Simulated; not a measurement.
# LaCu2, a composed functional: a self-consistent calculation at fixed positions

Program: an electronic-structure code (development build), plane waves with its own PAW datasets. The cell is a known structure type with other elements put in, then strained and with its atoms displaced. It was generated, and needn't be a real material.

## Input

Lengths are in Å, energies in eV and positions fractional. Keys for the starting density, mixing and convergence are left out.

```yaml
crystal:
  lattice:
    - [2.182448, 3.781401, 7.8e-05]
    - [-2.182511, 3.781437, -0.002238]
    - [0.0017, -0.000916, 3.207147]
  atoms:
    - { symbol: La, position: [0.041337, 0.95046, 0.003319] }
    - { symbol: Cu, position: [0.325247, 0.341727, 0.44829] }
    - { symbol: Cu, position: [0.72809, 0.632127, 0.495266] }
kpoints:
  mp_grid: { grid: [5, 5, 6], shift: [0.0, 0.0, 0.5] }
magnetization:
  spin_polarized: false
scf:
  occupations: { method: gaussian, width: 0.0457 }
  lower_state_search: "off"
hamiltonian:
  pseudopotentials: { kind: paw }
  xc: { exchange: r2scan, correlation: pbe }
basis:
  ecutwfc: 500
```

## Result

- Free energy: -19525.0102 eV per cell, -6508.3367 eV per atom (its zero depends on the PAW datasets)
- Energy extrapolated to zero smearing: -19525.0091 eV per cell
- Valence electrons: 49
- k-points at the start of the run: 75
- Spin: not polarised

Electrons near each atom are the smooth valence density's integral over a sphere (radii in Å: La 1.40, Cu 1.40). The spheres may overlap, only waves up to 11 Å⁻¹ are summed, and the values aren't ionic charges.

| Atom | Electrons |
|---|---|
| La 1 | 8.41 |
| Cu 2 | 18.84 |
| Cu 3 | 18.82 |

Long-wave Fourier components of the smooth valence density, as its integral over the cell times exp(-iG·r), in electrons:

| h k l | d, Å | Re | Im |
|---|---|---|---|
| 1 1 0 | 3.781 | -12.6 | 1.85 |
| 0 1 0 | 3.780 | -14.2 | 0.12 |
| 1 0 0 | 3.780 | -4.02 | 0.16 |
| 0 0 1 | 3.207 | -24.8 | -5.36 |
| 0 1 -1 | 2.447 | 21.3 | -0.97 |
| 1 1 -1 | 2.447 | 13.8 | -2.84 |
| 1 0 1 | 2.446 | 6.60 | -0.68 |
| 1 1 1 | 2.445 | 20.4 | 1.72 |
| 1 0 -1 | 2.445 | 13.3 | -4.48 |
| 0 1 1 | 2.444 | 14.9 | 4.02 |
| 1 2 0 | 2.183 | 25.9 | 0.56 |
| 2 1 0 | 2.183 | 24.2 | -6.17 |
| 1 -1 0 | 2.183 | 23.5 | -6.60 |
| 2 2 0 | 1.891 | -6.42 | 1.40 |

This state isn't known to be the ground state.
